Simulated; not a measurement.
# Ca3Al7Ag2, PBE: a self-consistent calculation at fixed positions

Program: an electronic-structure code (development build), plane waves with its own PAW datasets. The cell is strained, with displaced atoms. It was generated, and needn't be a real material.

## Input

Lengths are in Å, energies in eV and positions fractional. Keys for the starting density, mixing and convergence are left out.

```yaml
crystal:
  lattice:
    - [2.823206, 4.99786, 0.068316]
    - [-2.855073, 5.016259, 0.102451]
    - [-0.043671, -3.181224, 9.008201]
  atoms:
    - { symbol: Ca, position: [0.115313, 0.134472, 0.437421] }
    - { symbol: Ca, position: [0.852556, 0.877849, 0.588948] }
    - { symbol: Al, position: [0.594133, 0.576208, 0.259298] }
    - { symbol: Al, position: [0.082048, 0.588084, 0.252027] }
    - { symbol: Al, position: [0.598193, 0.080808, 0.262971] }
    - { symbol: Al, position: [0.906752, 0.415295, 0.761868] }
    - { symbol: Al, position: [0.448119, 0.410435, 0.745946] }
    - { symbol: Al, position: [0.457831, 0.870295, 0.756498] }
    - { symbol: Al, position: [0.492769, 0.502986, 0.507764] }
    - { symbol: Ca, position: [0.998984, 0.034379, 0.004396] }
    - { symbol: Ag, position: [0.295235, 0.375964, 0.023766] }
    - { symbol: Ag, position: [0.658961, 0.660499, 0.981512] }
kpoints:
  mp_grid: { grid: [4, 4, 2], shift: [0.0, 0.5, 0.0] }
magnetization:
  spin_polarized: false
scf:
  occupations: { method: fermi_dirac }
  lower_state_search: "off"
hamiltonian:
  pseudopotentials: { kind: paw }
  xc: pbe
basis:
  ecutwfc: 420
```

## Result

- Free energy: -24396.8577 eV per cell, -2033.0715 eV per atom (its zero depends on the PAW datasets)
- Energy extrapolated to zero smearing: -24396.7726 eV per cell
- Valence electrons: 89
- k-points at the start of the run: 16
- Spin: not polarised

Electrons near each atom are the smooth valence density's integral over a sphere (radii in Å: Ca 1.40, Al 1.40, Ag 1.40). The spheres may overlap, only waves up to 11 Å⁻¹ are summed, and the values aren't ionic charges.

| Atom | Electrons |
|---|---|
| Ca 1 | 8.48 |
| Ca 2 | 8.50 |
| Al 3 | 1.98 |
| Al 4 | 2.07 |
| Al 5 | 1.97 |
| Al 6 | 2.15 |
| Al 7 | 2.11 |
| Al 8 | 2.15 |
| Al 9 | 2.11 |
| Ca 10 | 8.37 |
| Ag 11 | 18.12 |
| Ag 12 | 18.21 |

Long-wave Fourier components of the smooth valence density, as its integral over the cell times exp(-iG·r), in electrons:

| h k l | d, Å | Re | Im |
|---|---|---|---|
| 0 0 1 | 9.061 | 26.0 | 0.64 |
| 0 1 0 | 4.895 | -6.81 | 0.59 |
| 1 1 -1 | 4.892 | -7.77 | -1.73 |
| 1 0 0 | 4.852 | 0.04 | 0.14 |
| 1 1 0 | 4.750 | -7.37 | -2.19 |
| 1 0 -1 | 4.621 | -4.79 | -1.37 |
| 0 1 -1 | 4.612 | -13.0 | 0.32 |
| 0 0 2 | 4.530 | 38.6 | -2.26 |
| 0 1 1 | 4.055 | -25.7 | 2.48 |
| 1 0 1 | 4.001 | -19.7 | -2.90 |
| 1 1 -2 | 3.965 | -22.6 | -4.45 |
| 1 1 1 | 3.747 | -7.52 | -1.54 |
| 1 0 -2 | 3.638 | 0.37 | -1.82 |
| 0 1 -2 | 3.612 | -6.49 | -0.69 |

This state isn't known to be the ground state.
